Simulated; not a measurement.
# Co4Pd4Sb4, PBE: a self-consistent calculation at fixed positions

Program: an electronic-structure code (development build), plane waves with its own PAW datasets. The cell is a known structure type with other elements put in, then strained and with its atoms displaced. It was generated, and needn't be a real material.

## Input

Lengths are in Å, energies in eV and positions fractional. Keys for the starting density, mixing and convergence are left out.

```yaml
crystal:
  lattice:
    - [6.344112, 0.022551, -0.001223]
    - [0.014274, 4.054307, -0.021196]
    - [-0.001453, -0.039771, 7.573518]
  atoms:
    - { symbol: Co, position: [0.866546, 0.250176, 0.058919] }
    - { symbol: Co, position: [0.645354, 0.751676, 0.563448] }
    - { symbol: Co, position: [0.364316, 0.255752, 0.440429] }
    - { symbol: Co, position: [0.136376, 0.75692, 0.938027] }
    - { symbol: Pd, position: [0.972823, 0.243518, 0.678124] }
    - { symbol: Pd, position: [0.528195, 0.747369, 0.181071] }
    - { symbol: Pd, position: [0.466635, 0.24506, 0.823015] }
    - { symbol: Pd, position: [0.029212, 0.746827, 0.319787] }
    - { symbol: Sb, position: [0.252022, 0.239024, 0.12333] }
    - { symbol: Sb, position: [0.253379, 0.751091, 0.619869] }
    - { symbol: Sb, position: [0.741452, 0.248747, 0.378845] }
    - { symbol: Sb, position: [0.757429, 0.757084, 0.878798] }
kpoints:
  mp_grid: { grid: [3, 5, 3], shift: [0.5, 0.5, 0.0] }
magnetization:
  spin_polarized: false
scf:
  occupations: { method: fermi_dirac }
  lower_state_search: "off"
hamiltonian:
  pseudopotentials: { kind: paw }
  xc: pbe
basis:
  ecutwfc: 420
```

## Result

- Free energy: -74335.4401 eV per cell, -6194.6200 eV per atom (its zero depends on the PAW datasets)
- Energy extrapolated to zero smearing: -74335.3212 eV per cell
- Valence electrons: 200
- k-points at the start of the run: 23
- Spin: not polarised

Electrons near each atom are the smooth valence density's integral over a sphere (radii in Å: Co 1.39, Pd 1.40, Sb 1.40). The spheres may overlap, only waves up to 11 Å⁻¹ are summed, and the values aren't ionic charges.

| Atom | Electrons |
|---|---|
| Co 1 | 16.77 |
| Co 2 | 16.78 |
| Co 3 | 16.82 |
| Co 4 | 16.79 |
| Pd 5 | 17.30 |
| Pd 6 | 17.31 |
| Pd 7 | 17.29 |
| Pd 8 | 17.29 |
| Sb 9 | 13.40 |
| Sb 10 | 13.39 |
| Sb 11 | 13.40 |
| Sb 12 | 13.40 |

Long-wave Fourier components of the smooth valence density, as its integral over the cell times exp(-iG·r), in electrons:

| h k l | d, Å | Re | Im |
|---|---|---|---|
| 0 0 1 | 7.573 | -0.10 | 0.17 |
| 1 0 0 | 6.344 | 0.43 | -0.33 |
| 1 0 -1 | 4.864 | 11.7 | -1.67 |
| 1 0 1 | 4.862 | 11.4 | 0.53 |
| 0 1 0 | 4.054 | 2.14 | 0.02 |
| 0 0 2 | 3.787 | 8.11 | 0.13 |
| 0 1 -1 | 3.590 | 2.45 | -1.67 |
| 0 1 1 | 3.559 | 0.67 | 1.48 |
| 1 1 0 | 3.427 | -0.29 | 1.04 |
| 1 -1 0 | 3.405 | 1.70 | -1.42 |
| 1 0 -2 | 3.252 | 3.33 | 0.88 |
| 1 0 2 | 3.251 | -2.21 | 0.24 |
| 2 0 0 | 3.172 | 0.24 | 1.31 |
| 1 1 -1 | 3.133 | 6.28 | -0.95 |

This state isn't known to be the ground state.
